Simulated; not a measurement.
# Al4C3, a composed functional: a self-consistent calculation at fixed positions

Program: an electronic-structure code (development build), plane waves with its own PAW datasets. The cell is strained, with displaced atoms. It was generated, and needn't be a real material.

## Input

Lengths are in Å, energies in eV and positions fractional. Keys for the starting density, mixing and convergence are left out.

```yaml
crystal:
  lattice:
    - [0.005341, -1.670358, 2.816032]
    - [0.638695, -1.539724, -2.813022]
    - [8.398527, -0.006507, 0.012027]
  atoms:
    - { symbol: Al, position: [0.295581, 0.600731, 0.115255] }
    - { symbol: C, position: [0.233538, 0.457536, 0.327951] }
    - { symbol: Al, position: [0.902912, 0.791443, 0.395934] }
    - { symbol: Al, position: [0.659884, 0.400141, 0.888262] }
    - { symbol: C, position: [0.78855, 0.542909, 0.663149] }
    - { symbol: C, position: [0.995705, 0.995151, 0.987544] }
    - { symbol: Al, position: [0.147553, 0.247314, 0.609755] }
kpoints:
  mp_grid: { grid: [4, 4, 1], shift: [0, 0, 0] }
magnetization:
  spin_polarized: false
scf:
  occupations: { method: fermi_dirac, width: 0.0136 }
hamiltonian:
  pseudopotentials: { kind: paw }
  xc:
    exchange: pbe
    correlation: pbe
    exx: { coeff: 0.432, omega: 0.311 }
basis:
  ecutwfc: 420
```

## Result

The hybrid ran on the mesh above. Its free energy and density were then corrected to a 6×6×3 mesh, by adding the change that a PBE run showed between the two meshes.

- Free energy: -2905.6265 eV per cell, -415.0895 eV per atom (its zero depends on the PAW datasets)
- Valence electrons: 24
- k-points at the start of the run: 10
- Spin: not polarised

Electrons near each atom are the smooth valence density's integral over a sphere (radii in Å: Al 1.40, C 1.06). The spheres may overlap, only waves up to 11 Å⁻¹ are summed, and the values aren't ionic charges.

| Atom | Electrons |
|---|---|
| Al 1 | 3.06 |
| C 2 | 4.24 |
| Al 3 | 3.13 |
| Al 4 | 3.13 |
| C 5 | 4.23 |
| C 6 | 4.03 |
| Al 7 | 3.17 |

Long-wave Fourier components of the smooth valence density, as its integral over the cell times exp(-iG·r), in electrons:

| h k l | d, Å | Re | Im |
|---|---|---|---|
| 0 0 1 | 8.181 | -0.19 | 0.21 |
| 0 0 2 | 4.090 | 0.57 | 0.30 |
| 1 0 0 | 2.817 | 3.47 | -0.12 |
| 1 -1 0 | 2.815 | 3.32 | -0.11 |
| 0 1 1 | 2.815 | 3.78 | 0.27 |
| 1 0 1 | 2.766 | -2.86 | 0.34 |
| 0 1 0 | 2.759 | -2.71 | 0.05 |
| 1 -1 -1 | 2.759 | -2.69 | 0.13 |
| 0 0 3 | 2.727 | 6.94 | 0.99 |
| 1 -1 1 | 2.574 | 5.41 | 0.03 |
| 0 1 2 | 2.574 | 5.02 | 0.62 |
| 1 0 -1 | 2.571 | 5.10 | -0.37 |
| 1 0 2 | 2.460 | 4.53 | 0.34 |
| 0 1 -1 | 2.452 | 4.29 | -0.13 |

This state isn't known to be the ground state.
